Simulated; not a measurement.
# Co4Ti2Sn2, a composed functional: a self-consistent calculation at fixed positions

Program: an electronic-structure code (development build), plane waves with its own PAW datasets. The cell is strained, with displaced atoms. It was generated, and needn't be a real material.

## Input

Lengths are in Å, energies in eV and positions fractional. Keys for the starting density, mixing and convergence are left out.

```yaml
crystal:
  lattice:
    - [-3.038428, 6.189288, 3.168809]
    - [3.038981, 0.057227, 3.054908]
    - [3.044902, 3.072228, 0.051307]
  atoms:
    - { symbol: Co, position: [0.11784, 0.371489, 0.257613] }
    - { symbol: Co, position: [0.617524, 0.879639, 0.251535] }
    - { symbol: Co, position: [0.379533, 0.122067, 0.754918] }
    - { symbol: Co, position: [0.883001, 0.609268, 0.76145] }
    - { symbol: Ti, position: [0.254023, 0.77845, 0.503479] }
    - { symbol: Ti, position: [0.756889, 0.259831, 0.498972] }
    - { symbol: Sn, position: [0.005825, 0.9874, 0.032581] }
    - { symbol: Sn, position: [0.505721, 0.517809, 0.987913] }
kpoints:
  mp_grid: { grid: [2, 3, 3], shift: [0, 0, 0] }
magnetization:
  spin_polarized: false
scf:
  occupations: { method: gaussian, width: 0.119 }
hamiltonian:
  pseudopotentials: { kind: paw }
  xc: { preset: r2scan0, exx: 0.202 }
basis:
  ecutwfc: 500
```

## Result

The hybrid ran on the mesh above. Its free energy and density were then corrected to a 3×5×5 mesh, by adding the change that an r2SCAN run showed between the two meshes.

- Free energy: -37599.0851 eV per cell, -4699.8856 eV per atom (its zero depends on the PAW datasets)
- Valence electrons: 120
- k-points at the start of the run: 10
- Spin: not polarised

Electrons near each atom are the smooth valence density's integral over a sphere (radii in Å: Co 1.39, Ti 1.40, Sn 1.40). The spheres may overlap, only waves up to 11 Å⁻¹ are summed, and the values aren't ionic charges.

| Atom | Electrons |
|---|---|
| Co 1 | 16.90 |
| Co 2 | 16.87 |
| Co 3 | 16.88 |
| Co 4 | 16.90 |
| Ti 5 | 10.93 |
| Ti 6 | 10.90 |
| Sn 7 | 12.58 |
| Sn 8 | 12.55 |

Long-wave Fourier components of the smooth valence density, as the integral over the cell of the density times exp(-iG·r), in electrons:

| h k l | d, Å | Re | Im |
|---|---|---|---|
| 1 0 0 | 7.139 | 0.42 | -0.29 |
| 0 1 1 | 3.685 | -1.03 | -1.21 |
| 1 0 1 | 3.663 | 0.07 | -1.75 |
| 0 1 0 | 3.648 | 0.78 | 0.40 |
| 1 1 1 | 3.570 | 1.14 | 0.49 |
| 2 0 0 | 3.570 | 7.02 | -0.19 |
| 0 0 1 | 3.492 | 2.66 | -1.07 |
| 1 -1 0 | 3.483 | -1.78 | -1.66 |
| 2 0 1 | 3.068 | -20.0 | -1.69 |
| 1 1 0 | 3.056 | -20.3 | -4.77 |
| 1 -1 -1 | 3.042 | -20.2 | 1.31 |
| 2 1 1 | 2.857 | 0.51 | -0.80 |
| 1 0 -1 | 2.787 | -0.58 | 2.55 |
| 2 -1 0 | 2.784 | -1.78 | -2.82 |

This state isn't known to be the ground state. Spin polarisation was switched off, and a magnetic state may lie much lower.
